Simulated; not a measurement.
# NdOs3B2W2Pt6, PBE +U: a self-consistent calculation at fixed positions

Program: an electronic-structure code (development build), plane waves with its own PAW datasets. The cell is a stack of two films. It was generated, and needn't be a real material.

## Input

Lengths are in Å, energies in eV and positions fractional. Keys for the starting density, mixing and convergence are left out.

```yaml
crystal:
  lattice:
    - [5.565524, 0.068719, 0.053178]
    - [-2.72325, 4.922745, -0.050784]
    - [0.081195, -0.042657, 8.507515]
  atoms:
    - { symbol: Nd, position: [0.8161, 0.425978, 0.25905] }
    - { symbol: Os, position: [0.319794, 0.427656, 0.082588] }
    - { symbol: Os, position: [0.317099, 0.931871, 0.077476] }
    - { symbol: Os, position: [0.822849, 0.91897, 0.072037] }
    - { symbol: B, position: [0.162817, 0.088406, 0.266477] }
    - { symbol: B, position: [0.481932, 0.749099, 0.2535] }
    - { symbol: W, position: [0.758368, 0.714143, 0.531913] }
    - { symbol: W, position: [0.094338, 0.37966, 0.801393] }
    - { symbol: Pt, position: [0.26066, 0.718117, 0.53581] }
    - { symbol: Pt, position: [0.571821, 0.851983, 0.797337] }
    - { symbol: Pt, position: [0.76492, 0.211666, 0.530904] }
    - { symbol: Pt, position: [0.563134, 0.358182, 0.793989] }
    - { symbol: Pt, position: [0.255087, 0.213183, 0.517543] }
    - { symbol: Pt, position: [0.096024, 0.875903, 0.800771] }
kpoints:
  mp_grid: { grid: [4, 4, 2], shift: [0.5, 0.5, 0.0] }
magnetization:
  spin_polarized: false
scf:
  occupations: { method: fermi_dirac, width: 0.1384 }
hamiltonian:
  pseudopotentials: { kind: paw }
  xc: pbe
  hubbard:
    projectors: all-electron-ortho-atomic
    sites:
      - { species: Nd, l: f, u_eff: 2.74 }
      - { species: W, l: d, u_eff: 2.86 }
basis:
  ecutwfc: 420
```

## Result

- Free energy: -137691.0424 eV per cell, -9835.0745 eV per atom (its zero depends on the PAW datasets)
- Energy extrapolated to zero smearing: -137690.5668 eV per cell
- Valence electrons: 204
- k-points at the start of the run: 16
- Spin: not polarised

Electrons near each atom are the smooth valence density's integral over a sphere (radii in Å: Nd 1.40, Os 1.40, B 1.15, W 1.40, Pt 1.40). The spheres may overlap, only waves up to 11 Å⁻¹ are summed, and the values aren't ionic charges.

| Atom | Electrons |
|---|---|
| Nd 1 | 11.65 |
| Os 2 | 14.89 |
| Os 3 | 14.87 |
| Os 4 | 14.76 |
| B 5 | 2.72 |
| B 6 | 2.70 |
| W 7 | 12.24 |
| W 8 | 12.23 |
| Pt 9 | 17.04 |
| Pt 10 | 17.12 |
| Pt 11 | 17.14 |
| Pt 12 | 17.01 |
| Pt 13 | 17.05 |
| Pt 14 | 17.12 |

Eigenvalues of the Hubbard occupation matrices (for one spin):

- Nd 1 4f: 0.01 0.02 0.03 0.03 0.04 0.60 0.93
- W 7 5d: 0.36 0.40 0.48 0.54 0.63
- W 8 5d: 0.35 0.39 0.47 0.56 0.61

Long-wave Fourier components of the smooth valence density, as its integral over the cell times exp(-iG·r), in electrons:

| h k l | d, Å | Re | Im |
|---|---|---|---|
| 0 0 1 | 8.506 | -5.01 | 32.9 |
| 0 1 0 | 4.956 | 7.79 | 1.97 |
| 1 0 0 | 4.903 | -7.28 | -10.9 |
| 1 -1 0 | 4.801 | 2.86 | -0.20 |
| 0 1 -1 | 4.301 | 14.2 | 6.25 |
| 1 0 1 | 4.270 | -3.14 | -12.4 |
| 0 1 1 | 4.263 | 4.31 | 14.7 |
| 0 0 2 | 4.253 | 12.5 | -16.8 |
| 1 0 -1 | 4.226 | -8.06 | -0.77 |
| 1 -1 1 | 4.221 | 13.8 | 3.68 |
| 1 -1 -1 | 4.143 | 11.6 | 2.93 |
| 0 1 -2 | 3.244 | 7.58 | 4.48 |
| 1 0 2 | 3.232 | -5.82 | -10.1 |
| 1 -1 2 | 3.218 | 13.0 | 8.11 |

This state isn't known to be the ground state.
